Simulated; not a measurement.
# NiBaTb2O5, PBE +U: a self-consistent calculation at fixed positions

Program: an electronic-structure code (development build), plane waves with its own PAW datasets. The cell matches entry 2002502 of the Crystallography Open Database, at 1.033 times its volume per atom.

## Input

Lengths are in Å, energies in eV and positions fractional. Keys for the starting density, mixing and convergence are left out.

```yaml
crystal:
  lattice:
    - [-1.91229271, 2.93187885, 5.76619691]
    - [1.91229271, -2.93187885, 5.76619691]
    - [1.91229271, 2.93187885, -5.76619691]
  atoms:
    - { symbol: Ni, position: [0.5, 0.5, 0.0], spin: 2.0 }
    - { symbol: Ba, position: [0.0, 0.0, 0.0] }
    - { symbol: Tb, position: [0.7028, 0.2028, 0.5], spin: 6.0 }
    - { symbol: Tb, position: [0.2972, 0.7972, 0.5], spin: 6.0 }
    - { symbol: O, position: [0.086, 0.325, 0.761] }
    - { symbol: O, position: [0.564, 0.325, 0.239] }
    - { symbol: O, position: [0.914, 0.675, 0.239] }
    - { symbol: O, position: [0.436, 0.675, 0.761] }
    - { symbol: O, position: [0.5, 0.0, 0.5] }
kpoints:
  mp_grid: { grid: [4, 5, 6], shift: [0.5, 0.0, 0.0] }
magnetization:
  spin_polarized: true
scf:
  occupations: { method: fermi_dirac, width: 0.1479 }
hamiltonian:
  pseudopotentials: { kind: paw }
  xc: pbe
  hubbard:
    projectors: all-electron-ortho-atomic
    sites:
      - { species: Ni, l: d, u_eff: 6.49 }
      - { species: Tb, l: f, u_eff: 3.65 }
basis:
  ecutwfc: 420
```

## Result

- Free energy: -34521.2027 eV per cell, -3835.6892 eV per atom (its zero depends on the PAW datasets)
- Energy extrapolated to zero smearing: -34521.1962 eV per cell
- Valence electrons: 96
- k-points at the start of the run: 60
- Spin: collinear
- Total spin moment of the cell: about 14.0 μB

Electrons near each atom are the smooth valence density's integral over a sphere (radii in Å: Ni 1.38, Ba 1.40, Tb 1.40, O 0.95). The spheres may overlap, only waves up to 11 Å⁻¹ are summed, and the values aren't ionic charges. The spin moments are the program's own, from other spheres that don't overlap.

| Atom | Electrons | Spin moment, μB |
|---|---|---|
| Ni 1 | 17.51 | 1.60 |
| Ba 2 | 7.32 | 0.00 |
| Tb 3 | 17.14 | 5.82 |
| Tb 4 | 17.14 | 5.82 |
| O 5 | 5.69 | 0.06 |
| O 6 | 5.69 | 0.06 |
| O 7 | 5.69 | 0.06 |
| O 8 | 5.69 | 0.06 |
| O 9 | 5.78 | 0.02 |

Long-wave Fourier components of the smooth valence density, as its integral over the cell times exp(-iG·r), in electrons:

| h k l | d, Å | Re | Im |
|---|---|---|---|
| 1 1 -1 | 5.766 | -11.0 | 0.00 |
| 0 1 -1 | 5.227 | -24.8 | 0.00 |
| 1 0 0 | 5.227 | -24.8 | 0.00 |
| 0 1 0 | 3.630 | -6.37 | 0.00 |
| 1 0 -1 | 3.630 | -6.37 | 0.00 |
| 1 2 -2 | 3.215 | 5.49 | 0.00 |
| 2 1 -1 | 3.215 | 5.49 | 0.00 |
| 0 0 1 | 3.203 | -10.1 | 0.00 |
| 1 -1 0 | 3.203 | -10.1 | 0.00 |
| 1 -1 1 | 2.932 | 25.8 | 0.00 |
| 2 2 -2 | 2.883 | 23.5 | 0.00 |
| 1 1 0 | 2.800 | 29.1 | 0.00 |
| 0 2 -1 | 2.800 | 29.1 | 0.00 |
| 1 1 -2 | 2.800 | 29.1 | 0.00 |

This state isn't known to be the ground state. An open f shell has many self-consistent states, and a run often ends in a higher one.
